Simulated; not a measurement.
# Se8Ho4Cu4, PBE: a self-consistent calculation at fixed positions

Program: an electronic-structure code (development build), plane waves with its own PAW datasets. The cell is a known structure type with other elements put in, then strained and with its atoms displaced. It was generated, and needn't be a real material.

## Input

Lengths are in Å, energies in eV and positions fractional. Keys for the starting density, mixing and convergence are left out.

```yaml
crystal:
  lattice:
    - [13.997284, 0.002577, 0.029306]
    - [0.000765, 4.162725, -0.00676]
    - [0.013738, -0.010682, 6.541974]
  atoms:
    - { symbol: Se, position: [0.461263, 0.251203, 0.754744] }
    - { symbol: Se, position: [0.050055, 0.731703, 0.235688] }
    - { symbol: Se, position: [0.955954, 0.226392, 0.723554] }
    - { symbol: Se, position: [0.548218, 0.772414, 0.250128] }
    - { symbol: Ho, position: [0.133822, 0.214827, 0.504549] }
    - { symbol: Ho, position: [0.356601, 0.711736, 0.969053] }
    - { symbol: Ho, position: [0.64297, 0.240271, 0.006401] }
    - { symbol: Ho, position: [0.858598, 0.740237, 0.523011] }
    - { symbol: Cu, position: [0.447428, 0.256109, 0.380194] }
    - { symbol: Cu, position: [0.049619, 0.798057, 0.89873] }
    - { symbol: Cu, position: [0.952021, 0.255558, 0.111788] }
    - { symbol: Cu, position: [0.553007, 0.781768, 0.618909] }
    - { symbol: Se, position: [0.295098, 0.233003, 0.202662] }
    - { symbol: Se, position: [0.195859, 0.750109, 0.728983] }
    - { symbol: Se, position: [0.783912, 0.227644, 0.269991] }
    - { symbol: Se, position: [0.704226, 0.73467, 0.762821] }
kpoints:
  mp_grid: { grid: [2, 4, 3], shift: [0.0, 0.5, 0.5] }
magnetization:
  spin_polarized: false
scf:
  occupations: { method: fermi_dirac }
  lower_state_search: "off"
hamiltonian:
  pseudopotentials: { kind: paw }
  xc: pbe
basis:
  ecutwfc: 420
```

## Result

- Free energy: -115538.0116 eV per cell, -7221.1257 eV per atom (its zero depends on the PAW datasets)
- Energy extrapolated to zero smearing: -115536.6208 eV per cell
- Valence electrons: 288
- k-points at the start of the run: 12
- Spin: not polarised

Electrons near each atom are the smooth valence density's integral over a sphere (radii in Å: Se 1.40, Ho 1.40, Cu 1.40). The spheres may overlap, only waves up to 11 Å⁻¹ are summed, and the values aren't ionic charges.

| Atom | Electrons |
|---|---|
| Se 1 | 15.15 |
| Se 2 | 15.17 |
| Se 3 | 15.17 |
| Se 4 | 15.09 |
| Ho 5 | 18.97 |
| Ho 6 | 18.98 |
| Ho 7 | 19.01 |
| Ho 8 | 18.96 |
| Cu 9 | 18.40 |
| Cu 10 | 18.68 |
| Cu 11 | 18.34 |
| Cu 12 | 18.53 |
| Se 13 | 15.16 |
| Se 14 | 15.27 |
| Se 15 | 15.14 |
| Se 16 | 15.24 |

Long-wave Fourier components of the smooth valence density, as its integral over the cell times exp(-iG·r), in electrons:

| h k l | d, Å | Re | Im |
|---|---|---|---|
| 1 0 0 | 13.997 | 0.91 | 1.33 |
| 2 0 0 | 6.999 | 42.7 | -6.42 |
| 0 0 1 | 6.542 | 2.73 | 5.46 |
| 1 0 1 | 5.936 | 0.91 | -3.89 |
| 1 0 -1 | 5.917 | 0.22 | -5.46 |
| 2 0 1 | 4.789 | 17.8 | 0.48 |
| 2 0 -1 | 4.769 | -21.9 | -0.76 |
| 3 0 0 | 4.666 | 3.38 | -5.17 |
| 0 1 0 | 4.163 | 10.7 | -1.08 |
| 1 1 0 | 3.990 | 4.53 | 2.06 |
| 1 -1 0 | 3.990 | 3.93 | -0.52 |
| 3 0 1 | 3.806 | 83.5 | -3.33 |
| 3 0 -1 | 3.791 | 89.6 | 4.97 |
| 2 1 0 | 3.578 | 35.5 | -13.4 |

This state isn't known to be the ground state.
